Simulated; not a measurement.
# Pt3Dy3Nd3, PBE: a self-consistent calculation at fixed positions

Program: an electronic-structure code (development build), plane waves with its own PAW datasets. The cell is a known structure type with other elements put in, at an estimated volume. It was generated, and needn't be a real material.

## Input

Lengths are in Å, energies in eV and positions fractional. Keys for the starting density, mixing and convergence are left out.

```yaml
crystal:
  lattice:
    - [7.9542, 0.0, 0.0]
    - [-3.9771, 6.888541, 0.0]
    - [0.0, 0.0, 4.371411]
  atoms:
    - { symbol: Pt, position: [0.3333, 0.6667, 0.5] }
    - { symbol: Pt, position: [0.6667, 0.3333, 0.5] }
    - { symbol: Dy, position: [0.2414, 0.0, 0.5] }
    - { symbol: Dy, position: [0.7586, 0.7586, 0.5] }
    - { symbol: Dy, position: [0.0, 0.2414, 0.5] }
    - { symbol: Pt, position: [0.0, 0.0, 0.0] }
    - { symbol: Nd, position: [0.58663, 0.0, 0.0] }
    - { symbol: Nd, position: [0.41337, 0.41337, 0.0] }
    - { symbol: Nd, position: [0.0, 0.58663, 0.0] }
kpoints:
  mp_grid: { grid: [3, 3, 4], shift: [0.0, 0.0, 0.0] }
magnetization:
  spin_polarized: false
scf:
  occupations: { method: methfessel_paxton, width: 0.0102 }
  lower_state_search: "off"
hamiltonian:
  pseudopotentials: { kind: paw }
  xc: pbe
basis:
  ecutwfc: 420
```

## Result

- Free energy: -91367.6401 eV per cell, -10151.9600 eV per atom (its zero depends on the PAW datasets)
- Energy extrapolated to zero smearing: -91367.6399 eV per cell
- Valence electrons: 156
- k-points at the start of the run: 12
- Spin: not polarised

Electrons near each atom are the smooth valence density's integral over a sphere (radii in Å: Pt 1.40, Dy 1.40, Nd 1.40). The spheres may overlap, only waves up to 11 Å⁻¹ are summed, and the values aren't ionic charges.

| Atom | Electrons |
|---|---|
| Pt 1 | 16.89 |
| Pt 2 | 16.89 |
| Dy 3 | 17.99 |
| Dy 4 | 18.00 |
| Dy 5 | 17.99 |
| Pt 6 | 17.04 |
| Nd 7 | 11.48 |
| Nd 8 | 11.48 |
| Nd 9 | 11.48 |

Long-wave Fourier components of the smooth valence density, as its integral over the cell times exp(-iG·r), in electrons:

| h k l | d, Å | Re | Im |
|---|---|---|---|
| 0 1 0 | 6.888 | 11.5 | 0.00 |
| 1 0 0 | 6.888 | 11.5 | 0.00 |
| 1 -1 0 | 6.888 | 11.5 | 0.00 |
| 0 0 1 | 4.371 | -32.9 | 0.00 |
| 1 1 0 | 3.977 | 16.2 | -11.5 |
| 1 -2 0 | 3.977 | 16.2 | -11.5 |
| 2 -1 0 | 3.977 | 16.2 | 11.5 |
| 0 1 1 | 3.691 | 3.89 | 0.00 |
| 0 1 -1 | 3.691 | 3.89 | 0.00 |
| 1 0 1 | 3.691 | 3.89 | 0.00 |
| 1 0 -1 | 3.691 | 3.89 | 0.00 |
| 1 -1 1 | 3.691 | 3.90 | 0.00 |
| 1 -1 -1 | 3.691 | 3.90 | 0.00 |
| 0 2 0 | 3.444 | 1.01 | -0.01 |

This state isn't known to be the ground state.
